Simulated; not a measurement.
# C5N2H12, r2SCAN: a self-consistent calculation at fixed positions

Program: an electronic-structure code (development build), plane waves with its own PAW datasets. The system is an isolated atom, molecule or cluster in a periodic box.

## Input

Lengths are in Å, energies in eV and positions fractional. Keys for the starting density, mixing and convergence are left out.

```yaml
crystal:
  lattice:
    - [11.163635, 0.0, 0.0]
    - [0.0, 13.263182, 0.0]
    - [0.0, 0.0, 13.296895]
  atoms:
    - { symbol: C, position: [0.529272089, 0.5697362, 0.563226899] }
    - { symbol: C, position: [0.452139765, 0.625509598, 0.621067916] }
    - { symbol: "N", position: [0.477383915, 0.533862043, 0.457826831] }
    - { symbol: C, position: [0.478510621, 0.627224042, 0.397840658] }
    - { symbol: C, position: [0.558026202, 0.4597222, 0.414946716] }
    - { symbol: C, position: [0.523707979, 0.383554764, 0.368829927] }
    - { symbol: "N", position: [0.39032804, 0.36211608, 0.367739995] }
    - { symbol: H, position: [0.54957475, 0.493888474, 0.599349047] }
    - { symbol: H, position: [0.614295685, 0.595801526, 0.540528498] }
    - { symbol: H, position: [0.468275716, 0.625402562, 0.701135957] }
    - { symbol: H, position: [0.35597397, 0.5964971, 0.614772519] }
    - { symbol: H, position: [0.451638822, 0.700376294, 0.59413768] }
    - { symbol: H, position: [0.436557538, 0.606529591, 0.319880802] }
    - { symbol: H, position: [0.564347983, 0.652082676, 0.393942256] }
    - { symbol: H, position: [0.419406584, 0.682316303, 0.441268399] }
    - { symbol: H, position: [0.64402603, 0.482428929, 0.423576921] }
    - { symbol: H, position: [0.562830496, 0.333767917, 0.335368404] }
    - { symbol: H, position: [0.363725587, 0.341317948, 0.298864043] }
    - { symbol: H, position: [0.377067887, 0.299623706, 0.399780829] }
kpoints:
  mp_grid: { grid: [1, 1, 1], shift: [0.0, 0.0, 0.0] }
magnetization:
  spin_polarized: false
scf:
  occupations: { method: fermi_dirac }
  lower_state_search: "off"
hamiltonian:
  pseudopotentials: { kind: paw }
  xc: r2scan
basis:
  ecutwfc: 500
```

## Result

- Free energy: -2217.5360 eV per cell, -116.7124 eV per atom (its zero depends on the PAW datasets)
- Energy extrapolated to zero smearing: -2217.5360 eV per cell
- Valence electrons: 42
- k-points at the start of the run: 1
- Spin: not polarised

Electrons near each atom are the smooth valence density's integral over a sphere (radii in Å: C 1.06, N 1.02, H 0.66). The spheres may overlap, only waves up to 11 Å⁻¹ are summed, and the values aren't ionic charges.

| Atom | Electrons |
|---|---|
| C 1 | 4.78 |
| C 2 | 4.89 |
| N 3 | 5.39 |
| C 4 | 4.65 |
| C 5 | 5.01 |
| C 6 | 5.00 |
| N 7 | 5.51 |
| H 8 | 0.84 |
| H 9 | 0.94 |
| H 10 | 0.89 |
| H 11 | 0.81 |
| H 12 | 0.93 |
| H 13 | 0.79 |
| H 14 | 0.99 |
| H 15 | 0.83 |
| H 16 | 0.99 |
| H 17 | 1.15 |
| H 18 | 1.01 |
| H 19 | 1.13 |

Long-wave Fourier components of the smooth valence density, as its integral over the cell times exp(-iG·r), in electrons:

| h k l | d, Å | Re | Im |
|---|---|---|---|
| 0 0 1 | 13.297 | -31.7 | -9.58 |
| 0 1 0 | 13.263 | -31.3 | 3.23 |
| 1 0 0 | 11.164 | -36.7 | -3.95 |
| 0 1 1 | 9.390 | 16.3 | 2.97 |
| 0 1 -1 | 9.390 | 32.1 | -10.1 |
| 1 0 1 | 8.550 | 26.6 | 10.0 |
| 1 0 -1 | 8.550 | 29.3 | -5.81 |
| 1 1 0 | 8.541 | 27.0 | -2.30 |
| 1 -1 0 | 8.541 | 28.1 | 5.42 |
| 1 1 1 | 7.186 | -14.2 | 0.09 |
| 1 1 -1 | 7.186 | -28.1 | 6.47 |
| 1 -1 1 | 7.186 | -27.5 | -12.1 |
| 1 -1 -1 | 7.186 | -15.8 | 3.44 |
| 0 0 2 | 6.648 | 9.54 | 12.5 |

This state isn't known to be the ground state.
